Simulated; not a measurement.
# Mg2Pd2, a composed functional: a self-consistent calculation at fixed positions

Program: an electronic-structure code (development build), plane waves with its own PAW datasets. The cell is strained, with displaced atoms. It was generated, and needn't be a real material.

## Input

Lengths are in Å, energies in eV and positions fractional. Keys for the starting density, mixing and convergence are left out.

```yaml
crystal:
  lattice:
    - [3.141409, -0.013233, -3.146735]
    - [-0.014483, 3.104877, -0.00125]
    - [3.057366, -0.015732, 3.062693]
  atoms:
    - { symbol: Mg, position: [0.999029, 0.99332, 0.996506] }
    - { symbol: Mg, position: [0.509405, 0.968439, 0.507302] }
    - { symbol: Pd, position: [0.998025, 0.493932, 0.497631], spin: 1.0 }
    - { symbol: Pd, position: [0.502858, 0.500015, 0.001015], spin: -1.0 }
kpoints:
  mp_grid: { grid: [2, 4, 3], shift: [0, 0, 0] }
magnetization:
  spin_polarized: true
scf:
  occupations: { method: fermi_dirac }
hamiltonian:
  pseudopotentials: { kind: paw }
  xc:
    exchange: pbe
    correlation: pbe
    exx: { coeff: 0.431, omega: 0.181 }
basis:
  ecutwfc: 420
```

## Result

The hybrid ran on the mesh above. Its free energy and density were then corrected to a 4×6×4 mesh, by adding the change that a PBE run showed between the two meshes.

- Free energy: -17806.4929 eV per cell, -4451.6232 eV per atom (its zero depends on the PAW datasets)
- Valence electrons: 56
- k-points at the start of the run: 14
- Spin: collinear
- Total spin moment of the cell: about 0.4 μB

Electrons near each atom are the smooth valence density's integral over a sphere (radii in Å: Mg 1.40, Pd 1.40). The spheres may overlap, only waves up to 11 Å⁻¹ are summed, and the values aren't ionic charges. The spin moments are the program's own, from other spheres that don't overlap.

| Atom | Electrons | Spin moment, μB |
|---|---|---|
| Mg 1 | 9.30 | 0.03 |
| Mg 2 | 9.31 | 0.03 |
| Pd 3 | 17.45 | 0.09 |
| Pd 4 | 17.45 | 0.09 |

Long-wave Fourier components of the smooth valence density, as its integral over the cell times exp(-iG·r), in electrons:

| h k l | d, Å | Re | Im |
|---|---|---|---|
| 1 0 0 | 4.446 | 0.02 | 0.99 |
| 0 0 1 | 4.327 | 0.01 | 0.25 |
| 0 1 0 | 3.105 | -9.72 | 1.29 |
| 1 0 -1 | 3.104 | -9.63 | -0.04 |
| 1 0 1 | 3.098 | -9.65 | -0.60 |
| 1 -1 0 | 2.553 | 0.22 | 1.52 |
| 1 1 0 | 2.538 | 0.07 | -1.29 |
| 0 1 -1 | 2.531 | 0.19 | -1.28 |
| 0 1 1 | 2.514 | 0.05 | 0.01 |
| 2 0 0 | 2.223 | 29.3 | -0.74 |
| 1 -1 1 | 2.204 | 28.9 | -2.19 |
| 1 1 -1 | 2.196 | 28.9 | 1.48 |
| 1 -1 -1 | 2.194 | 28.9 | -2.06 |
| 1 1 1 | 2.183 | 28.8 | 1.33 |

This state isn't known to be the ground state.
